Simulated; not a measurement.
# C2H6, a composed functional: a self-consistent calculation at fixed positions

Program: an electronic-structure code (development build), plane waves with its own PAW datasets. The system is an isolated atom, molecule or cluster in a periodic box.

## Input

Lengths are in Å, energies in eV and positions fractional. Keys for the starting density, mixing and convergence are left out.

```yaml
crystal:
  lattice:
    - [10.752772, 0.0, 0.0]
    - [0.0, 10.04774, 0.0]
    - [0.0, 0.0, 10.716403]
  atoms:
    - { symbol: C, position: [0.539665784, 0.502033192, 0.454108121] }
    - { symbol: C, position: [0.451025714, 0.507128649, 0.547982505] }
    - { symbol: H, position: [0.632318758, 0.465469246, 0.485629297] }
    - { symbol: H, position: [0.565664605, 0.606519216, 0.436559664] }
    - { symbol: H, position: [0.509810687, 0.439484656, 0.368929073] }
    - { symbol: H, position: [0.367681242, 0.544192821, 0.52100792] }
    - { symbol: H, position: [0.415450002, 0.393480784, 0.568471339] }
    - { symbol: H, position: [0.474559877, 0.545294077, 0.631070927] }
kpoints:
  mp_grid: { grid: [1, 1, 1], shift: [0, 0, 0] }
magnetization:
  spin_polarized: false
scf:
  occupations: { method: fixed }
hamiltonian:
  pseudopotentials: { kind: paw }
  xc: { exchange: pbesol, correlation: pbesol, exx: { coeff: 0.083 } }
basis:
  ecutwfc: 420
```

## Result

- Free energy: -588.9299 eV per cell, -73.6162 eV per atom (its zero depends on the PAW datasets)
- Valence electrons: 14
- k-points at the start of the run: 1
- Spin: not polarised

Electrons near each atom are the smooth valence density's integral over a sphere (radii in Å: C 1.06, H 0.66). The spheres may overlap, only waves up to 11 Å⁻¹ are summed, and the values aren't ionic charges.

| Atom | Electrons |
|---|---|
| C 1 | 4.74 |
| C 2 | 4.91 |
| H 3 | 0.85 |
| H 4 | 0.86 |
| H 5 | 0.80 |
| H 6 | 0.98 |
| H 7 | 0.74 |
| H 8 | 0.99 |

Long-wave Fourier components of the smooth valence density, as its integral over the cell times exp(-iG·r), in electrons:

| h k l | d, Å | Re | Im |
|---|---|---|---|
| 1 0 0 | 10.753 | -12.3 | -0.41 |
| 0 0 1 | 10.716 | -12.3 | 0.11 |
| 0 1 0 | 10.048 | -12.8 | 0.17 |
| 1 0 1 | 7.590 | 12.1 | 0.29 |
| 1 0 -1 | 7.590 | 9.55 | 0.39 |
| 1 1 0 | 7.341 | 11.2 | 0.19 |
| 1 -1 0 | 7.341 | 11.4 | 0.54 |
| 0 1 1 | 7.330 | 11.3 | -0.31 |
| 0 1 -1 | 7.330 | 11.4 | -0.07 |
| 1 1 1 | 6.056 | -11.0 | -0.04 |
| 1 1 -1 | 6.056 | -8.81 | -0.18 |
| 1 -1 1 | 6.056 | -11.2 | -0.43 |
| 1 -1 -1 | 6.056 | -8.80 | -0.54 |
| 2 0 0 | 5.376 | 8.32 | 0.63 |

This state isn't known to be the ground state.
